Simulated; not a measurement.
# Sr2Mn2S4, r2SCAN +U: a self-consistent calculation at fixed positions

Program: an electronic-structure code (development build), plane waves with its own PAW datasets. The cell is a known structure type with other elements put in, at an estimated volume. It was generated, and needn't be a real material.

## Input

Lengths are in Å, energies in eV and positions fractional. Keys for the starting density, mixing and convergence are left out.

```yaml
crystal:
  lattice:
    - [4.45817606, 0.0, 0.0]
    - [0.0, 4.45817606, 0.0]
    - [0.0, 0.0, 8.72701572]
  atoms:
    - { symbol: Sr, position: [0.25, 0.25, 0.6975] }
    - { symbol: Sr, position: [0.75, 0.75, 0.3025] }
    - { symbol: Mn, position: [0.25, 0.25, 0.0933] }
    - { symbol: Mn, position: [0.75, 0.75, 0.9067] }
    - { symbol: S, position: [0.25, 0.25, 0.3488] }
    - { symbol: S, position: [0.75, 0.75, 0.6512] }
    - { symbol: S, position: [0.75, 0.25, 0.0] }
    - { symbol: S, position: [0.25, 0.75, 0.0] }
kpoints:
  mp_grid: { grid: [4, 4, 2], shift: [0.5, 0.5, 0.5] }
magnetization:
  spin_polarized: true
scf:
  occupations: { method: gaussian, width: 0.0434 }
hamiltonian:
  pseudopotentials: { kind: paw }
  xc: r2scan
  hubbard:
    projectors: all-electron-ortho-atomic
    sites: [{ species: Mn, l: d, u_eff: 4.46 }]
basis:
  ecutwfc: 500
```

## Result

- Free energy: -18551.7323 eV per cell, -2318.9665 eV per atom (its zero depends on the PAW datasets)
- Energy extrapolated to zero smearing: -18551.7323 eV per cell
- Valence electrons: 74
- k-points at the start of the run: 16 (the crystal's symmetry wasn't imposed)
- Spin: collinear
- Total spin moment of the cell: about 0.0 μB

Electrons near each atom are the smooth valence density's integral over a sphere (radii in Å: Sr 1.40, Mn 1.40, S 1.32). The spheres may overlap, only waves up to 11 Å⁻¹ are summed, and the values aren't ionic charges. The spin moments are the program's own, from other spheres that don't overlap.

| Atom | Electrons | Spin moment, μB |
|---|---|---|
| Sr 1 | 7.95 | -0.01 |
| Sr 2 | 7.95 | 0.01 |
| Mn 3 | 14.52 | -4.11 |
| Mn 4 | 14.52 | 4.11 |
| S 5 | 5.47 | -0.01 |
| S 6 | 5.47 | 0.01 |
| S 7 | 5.71 | 0.00 |
| S 8 | 5.71 | 0.00 |

Long-wave Fourier components of the smooth valence density, as its integral over the cell times exp(-iG·r), in electrons:

| h k l | d, Å | Re | Im |
|---|---|---|---|
| 0 0 1 | 8.727 | 22.5 | 0.00 |
| 0 0 2 | 4.364 | 4.96 | 0.00 |
| 0 1 1 | 3.970 | -8.08 | 0.00 |
| 0 1 -1 | 3.970 | 8.08 | 0.00 |
| 1 0 1 | 3.970 | -8.08 | 0.00 |
| 1 0 -1 | 3.970 | 8.08 | 0.00 |
| 1 1 0 | 3.152 | -30.9 | 0.00 |
| 1 -1 0 | 3.152 | 30.9 | 0.00 |
| 0 1 2 | 3.118 | -19.9 | 0.00 |
| 0 1 -2 | 3.118 | 19.9 | 0.00 |
| 1 0 2 | 3.118 | -19.9 | 0.00 |
| 1 0 -2 | 3.118 | 19.9 | 0.00 |
| 1 1 1 | 2.965 | -5.71 | 0.00 |
| 1 1 -1 | 2.965 | -5.71 | 0.00 |

This state isn't known to be the ground state.
